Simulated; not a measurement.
# Co2O6La2, r2SCAN +U: a self-consistent calculation at fixed positions

Program: an electronic-structure code (development build), plane waves with its own PAW datasets. The cell is a known structure type with other elements put in, at an estimated volume. It was generated, and needn't be a real material.

## Input

Lengths are in Å, energies in eV and positions fractional. Keys for the starting density, mixing and convergence are left out.

```yaml
crystal:
  lattice:
    - [0.0, 3.94327668, 3.94327668]
    - [3.94327668, 0.0, 3.94327668]
    - [3.94327668, 3.94327668, 0.0]
  atoms:
    - { symbol: Co, position: [0.0, 0.0, 0.0], spin: 4.0 }
    - { symbol: Co, position: [0.5, 0.5, 0.5], spin: 4.0 }
    - { symbol: O, position: [0.75, 0.25, 0.25] }
    - { symbol: O, position: [0.25, 0.75, 0.75] }
    - { symbol: O, position: [0.25, 0.75, 0.25] }
    - { symbol: O, position: [0.75, 0.25, 0.75] }
    - { symbol: O, position: [0.25, 0.25, 0.75] }
    - { symbol: O, position: [0.75, 0.75, 0.25] }
    - { symbol: La, position: [0.25, 0.25, 0.25] }
    - { symbol: La, position: [0.75, 0.75, 0.75] }
kpoints:
  mp_grid: { grid: [4, 4, 4], shift: [0.0, 0.0, 0.0] }
magnetization:
  spin_polarized: true
scf:
  occupations: { method: gaussian, width: 0.0881 }
hamiltonian:
  pseudopotentials: { kind: paw }
  xc: r2scan
  hubbard:
    projectors: all-electron-ortho-atomic
    sites: [{ species: Co, l: d, u_eff: 2.22 }]
basis:
  ecutwfc: 500
```

## Result

- Free energy: -26211.1852 eV per cell, -2621.1185 eV per atom (its zero depends on the PAW datasets)
- Energy extrapolated to zero smearing: -26211.1778 eV per cell
- Valence electrons: 92
- k-points at the start of the run: 36 (the crystal's symmetry wasn't imposed)
- Spin: collinear
- Total spin moment of the cell: about 4.0 μB

Electrons near each atom are the smooth valence density's integral over a sphere (radii in Å: Co 1.39, O 0.95, La 1.40). The spheres may overlap, only waves up to 11 Å⁻¹ are summed, and the values aren't ionic charges. The spin moments are the program's own, from other spheres that don't overlap.

| Atom | Electrons | Spin moment, μB |
|---|---|---|
| Co 1 | 17.19 | 2.05 |
| Co 2 | 17.19 | 2.05 |
| O 3 | 5.69 | -0.06 |
| O 4 | 5.69 | -0.06 |
| O 5 | 5.69 | -0.06 |
| O 6 | 5.69 | -0.06 |
| O 7 | 5.69 | -0.08 |
| O 8 | 5.69 | -0.08 |
| La 9 | 8.00 | 0.01 |
| La 10 | 8.00 | 0.01 |

Long-wave Fourier components of the smooth valence density, as its integral over the cell times exp(-iG·r), in electrons:

| h k l | d, Å | Re | Im |
|---|---|---|---|
| 0 1 1 | 3.943 | 26.5 | 0.00 |
| 1 0 1 | 3.943 | 26.5 | 0.00 |
| 1 1 0 | 3.943 | 26.5 | 0.00 |
| 0 1 -1 | 2.788 | 22.2 | 0.00 |
| 1 0 -1 | 2.788 | 22.2 | 0.00 |
| 1 1 2 | 2.788 | 22.2 | 0.00 |
| 1 2 1 | 2.788 | 22.2 | 0.00 |
| 1 -1 0 | 2.788 | 22.1 | 0.00 |
| 2 1 1 | 2.788 | 22.2 | 0.00 |
| 0 1 2 | 2.378 | 0.04 | 0.00 |
| 0 2 1 | 2.378 | -0.03 | 0.00 |
| 1 0 2 | 2.378 | 0.04 | 0.00 |
| 1 1 -1 | 2.378 | 0.07 | 0.00 |
| 1 2 2 | 2.378 | -0.04 | 0.00 |

This state isn't known to be the ground state.
